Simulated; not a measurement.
# Al2IrF9, PBEsol with spin-orbit coupling: a self-consistent calculation at fixed positions

Program: an electronic-structure code (development build), plane waves with its own PAW datasets. The cell is a crystal's, with a point defect. It was generated, and needn't be a real material.

## Input

Lengths are in Å, energies in eV and positions fractional. Keys for the starting density, mixing and convergence are left out.

```yaml
crystal:
  lattice:
    - [5.067313, -0.163077, 0.082497]
    - [-2.674885, 4.398258, 0.028043]
    - [0.104585, 0.101434, 6.599829]
  atoms:
    - { symbol: Al, position: [0.974772, 0.970465, 0.996727] }
    - { symbol: Al, position: [0.366882, 0.652691, 0.667101] }
    - { symbol: Ir, position: [0.673231, 0.328498, 0.331552] }
    - { symbol: F, position: [0.679447, 0.686229, 0.524559] }
    - { symbol: F, position: [0.310446, 0.980766, 0.507477] }
    - { symbol: F, position: [0.999466, 0.348256, 0.501391] }
    - { symbol: F, position: [0.141391, 0.806478, 0.168423] }
    - { symbol: F, position: [0.144023, 0.312154, 0.176828] }
    - { symbol: F, position: [0.675654, 0.822251, 0.18404] }
    - { symbol: F, position: [0.868522, 0.202179, 0.805117] }
    - { symbol: F, position: [0.334206, 0.167668, 0.834517] }
    - { symbol: F, position: [0.829211, 0.678121, 0.829582] }
kpoints:
  mp_grid: { grid: [4, 4, 3], shift: [0.0, 0.5, 0.5] }
magnetization:
  noncollinear: true
  spin_orbit: true
scf:
  occupations: { method: gaussian, width: 0.2144 }
hamiltonian:
  pseudopotentials: { kind: paw_fr }
  xc: pbesol
basis:
  ecutwfc: 420
```

## Result

- Free energy: -20080.5190 eV per cell, -1673.3766 eV per atom (its zero depends on the PAW datasets)
- Energy extrapolated to zero smearing: -20080.4818 eV per cell
- Valence electrons: 86
- k-points at the start of the run: 24
- Spin: spinor wavefunctions, with every site's spin moment under 0.01 μB

Electrons near each atom are the smooth valence density's integral over a sphere (radii in Å: Al 1.40, Ir 1.40, F 0.96). The spheres may overlap, only waves up to 11 Å⁻¹ are summed, and the values aren't ionic charges.

| Atom | Electrons |
|---|---|
| Al 1 | 4.56 |
| Al 2 | 2.12 |
| Ir 3 | 15.28 |
| F 4 | 6.71 |
| F 5 | 6.64 |
| F 6 | 6.69 |
| F 7 | 6.66 |
| F 8 | 6.65 |
| F 9 | 6.72 |
| F 10 | 6.65 |
| F 11 | 6.70 |
| F 12 | 6.75 |

Long-wave Fourier components of the smooth valence density, as its integral over the cell times exp(-iG·r), in electrons:

| h k l | d, Å | Re | Im |
|---|---|---|---|
| 0 0 1 | 6.595 | -8.16 | -9.90 |
| 1 -1 0 | 4.492 | 0.97 | -9.89 |
| 0 1 0 | 4.308 | -0.41 | -8.81 |
| 1 0 0 | 4.242 | 5.06 | 11.0 |
| 1 -1 1 | 3.735 | 7.94 | 8.76 |
| 1 -1 -1 | 3.691 | 7.91 | -2.97 |
| 0 1 1 | 3.663 | 5.48 | 8.01 |
| 1 0 1 | 3.642 | 6.81 | -1.76 |
| 0 1 -1 | 3.554 | 4.92 | -0.15 |
| 1 0 -1 | 3.497 | 5.16 | -8.43 |
| 0 0 2 | 3.297 | -8.86 | 6.08 |
| 1 -1 2 | 2.674 | 12.4 | -2.85 |
| 1 0 2 | 2.661 | -12.7 | -10.1 |
| 0 1 2 | 2.661 | 14.9 | 2.14 |

A later search on this cell and these settings reached a state 2.6 meV per atom lower, so the state above isn't the ground state.
